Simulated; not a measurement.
# Te, a composed functional: a self-consistent calculation at fixed positions

Program: an electronic-structure code (development build), plane waves with its own PAW datasets. The system is an isolated atom, molecule or cluster in a periodic box.

## Input

Lengths are in Å, energies in eV and positions fractional. Keys for the starting density, mixing and convergence are left out.

```yaml
crystal:
  lattice:
    - [9.648114, 0.0, 0.0]
    - [0.0, 10.863192, 0.0]
    - [0.0, 0.0, 11.051078]
  atoms:
    - { symbol: Te, position: [0.462655, 0.168634, 0.708018] }
kpoints:
  mp_grid: { grid: [1, 1, 1], shift: [0.0, 0.0, 0.0] }
magnetization:
  spin_polarized: false
scf:
  occupations: { method: fermi_dirac, width: 0.012 }
  lower_state_search: "off"
hamiltonian:
  pseudopotentials: { kind: paw }
  xc: { exchange: r2scan, correlation: pbe }
basis:
  ecutwfc: 500
```

## Result

- Free energy: -6990.8054 eV per cell, -6990.8054 eV per atom (its zero depends on the PAW datasets)
- Energy extrapolated to zero smearing: -6990.7825 eV per cell
- Valence electrons: 16
- k-points at the start of the run: 1
- Spin: not polarised

Electrons near each atom are the smooth valence density's integral over a sphere (radii in Å: Te 1.40). The spheres may overlap, only waves up to 11 Å⁻¹ are summed, and the values aren't ionic charges.

| Atom | Electrons |
|---|---|
| Te 1 | 13.80 |

Long-wave Fourier components of the smooth valence density, as its integral over the cell times exp(-iG·r), in electrons:

| h k l | d, Å | Re | Im |
|---|---|---|---|
| 0 0 1 | 11.051 | -3.97 | 14.7 |
| 0 1 0 | 10.863 | 7.44 | -13.3 |
| 1 0 0 | 9.648 | -14.6 | -3.49 |
| 0 1 1 | 7.747 | 10.4 | 10.1 |
| 0 1 -1 | 7.747 | -14.1 | -3.55 |
| 1 0 1 | 7.268 | 6.84 | -12.6 |
| 1 0 -1 | 7.268 | 0.42 | 14.3 |
| 1 1 0 | 7.214 | -9.70 | 10.5 |
| 1 -1 0 | 7.214 | -3.90 | -13.8 |
| 1 1 1 | 6.041 | -7.27 | -11.6 |
| 1 1 -1 | 6.041 | 12.1 | 6.33 |
| 1 -1 1 | 6.041 | 13.7 | -0.17 |
| 1 -1 -1 | 6.041 | -11.7 | 7.03 |
| 0 0 2 | 5.526 | -11.5 | -6.68 |

This state isn't known to be the ground state.
